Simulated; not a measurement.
# Ca15S16, PBE: a self-consistent calculation at fixed positions

Program: an electronic-structure code (development build), plane waves with its own PAW datasets. The cell is a crystal's, with a point defect. It was generated, and needn't be a real material.

## Input

Lengths are in Å, energies in eV and positions fractional. Keys for the starting density, mixing and convergence are left out.

```yaml
crystal:
  lattice:
    - [-5.69750301, 5.69750301, 5.69750301]
    - [5.69750301, -5.69750301, 5.69750301]
    - [5.69750301, 5.69750301, -5.69750301]
  atoms:
    - { symbol: Ca, position: [0.0, 0.25, 0.75] }
    - { symbol: Ca, position: [0.0, 0.5, 0.5] }
    - { symbol: Ca, position: [0.0, 0.75, 0.25] }
    - { symbol: Ca, position: [0.25, 0.0, 0.75] }
    - { symbol: Ca, position: [0.25, 0.25, 0.5] }
    - { symbol: Ca, position: [0.25, 0.5, 0.25] }
    - { symbol: Ca, position: [0.25, 0.75, 0.0] }
    - { symbol: Ca, position: [0.5, 0.0, 0.5] }
    - { symbol: Ca, position: [0.5, 0.25, 0.25] }
    - { symbol: Ca, position: [0.5, 0.5, 0.0] }
    - { symbol: Ca, position: [0.5, 0.75, 0.75] }
    - { symbol: Ca, position: [0.75, 0.0, 0.25] }
    - { symbol: Ca, position: [0.75, 0.25, 0.0] }
    - { symbol: Ca, position: [0.75, 0.5, 0.75] }
    - { symbol: Ca, position: [0.75, 0.75, 0.5] }
    - { symbol: S, position: [0.5, 0.5, 0.5] }
    - { symbol: S, position: [0.5, 0.75, 0.25] }
    - { symbol: S, position: [0.5, 0.0, 0.0] }
    - { symbol: S, position: [0.5, 0.25, 0.75] }
    - { symbol: S, position: [0.75, 0.5, 0.25] }
    - { symbol: S, position: [0.748511767, 0.748511767, 0.0], spin: 0.3333 }
    - { symbol: S, position: [0.748511767, 0.0, 0.748511767], spin: 0.3333 }
    - { symbol: S, position: [0.75, 0.25, 0.5] }
    - { symbol: S, position: [0.0, 0.5, 0.0] }
    - { symbol: S, position: [0.0, 0.748511767, 0.748511767], spin: 0.3333 }
    - { symbol: S, position: [0.0, 0.0, 0.5] }
    - { symbol: S, position: [0.0, 0.251488233, 0.251488233], spin: 0.3333 }
    - { symbol: S, position: [0.25, 0.5, 0.75] }
    - { symbol: S, position: [0.25, 0.75, 0.5] }
    - { symbol: S, position: [0.251488233, 0.0, 0.251488233], spin: 0.3333 }
    - { symbol: S, position: [0.251488233, 0.251488233, 0.0], spin: 0.3333 }
kpoints:
  mp_grid: { grid: [3, 3, 3], shift: [0.5, 0.5, 0.5] }
magnetization:
  spin_polarized: true
scf:
  occupations: { method: fermi_dirac }
hamiltonian:
  pseudopotentials: { kind: paw }
  xc: pbe
basis:
  ecutwfc: 420
```

## Result

- Free energy: -41748.1286 eV per cell, -1346.7138 eV per atom (its zero depends on the PAW datasets)
- Energy extrapolated to zero smearing: -41747.9397 eV per cell
- Valence electrons: 246
- k-points at the start of the run: 4
- Spin: collinear, with every site's spin moment under 0.01 μB

Electrons near each atom are the smooth valence density's integral over a sphere (radii in Å: Ca 1.40, S 1.32). The spheres may overlap, only waves up to 11 Å⁻¹ are summed, and the values aren't ionic charges.

| Atom | Electrons |
|---|---|
| Ca 1 | 8.45 |
| Ca 2 | 8.47 |
| Ca 3 | 8.45 |
| Ca 4 | 8.45 |
| Ca 5 | 8.45 |
| Ca 6 | 8.45 |
| Ca 7 | 8.45 |
| Ca 8 | 8.47 |
| Ca 9 | 8.45 |
| Ca 10 | 8.47 |
| Ca 11 | 8.45 |
| Ca 12 | 8.45 |
| Ca 13 | 8.45 |
| Ca 14 | 8.45 |
| Ca 15 | 8.45 |
| S 16 | 5.39 |
| S 17 | 5.38 |
| S 18 | 5.39 |
| S 19 | 5.38 |
| S 20 | 5.38 |
| S 21 | 5.30 |
| S 22 | 5.30 |
| S 23 | 5.38 |
| S 24 | 5.39 |
| S 25 | 5.30 |
| S 26 | 5.39 |
| S 27 | 5.30 |
| S 28 | 5.38 |
| S 29 | 5.38 |
| S 30 | 5.30 |
| S 31 | 5.30 |

Long-wave Fourier components of the smooth valence density, as its integral over the cell times exp(-iG·r), in electrons:

| h k l | d, Å | Re | Im |
|---|---|---|---|
| 0 0 1 | 8.057 | -9.05 | 0.00 |
| 0 1 0 | 8.057 | -9.05 | 0.00 |
| 0 1 -1 | 8.057 | -9.05 | 0.00 |
| 1 0 0 | 8.057 | -9.05 | 0.00 |
| 1 0 -1 | 8.057 | -9.05 | 0.00 |
| 1 -1 0 | 8.057 | -9.05 | 0.00 |
| 1 1 -1 | 5.697 | -7.97 | 0.00 |
| 1 -1 1 | 5.697 | -7.97 | 0.00 |
| 1 -1 -1 | 5.697 | -7.97 | 0.00 |
| 0 1 1 | 4.652 | -7.57 | 0.00 |
| 0 1 -2 | 4.652 | -7.57 | 0.00 |
| 0 2 -1 | 4.652 | -7.57 | 0.00 |
| 1 0 1 | 4.652 | -7.57 | 0.00 |
| 1 0 -2 | 4.652 | -7.57 | 0.00 |

This state isn't known to be the ground state.
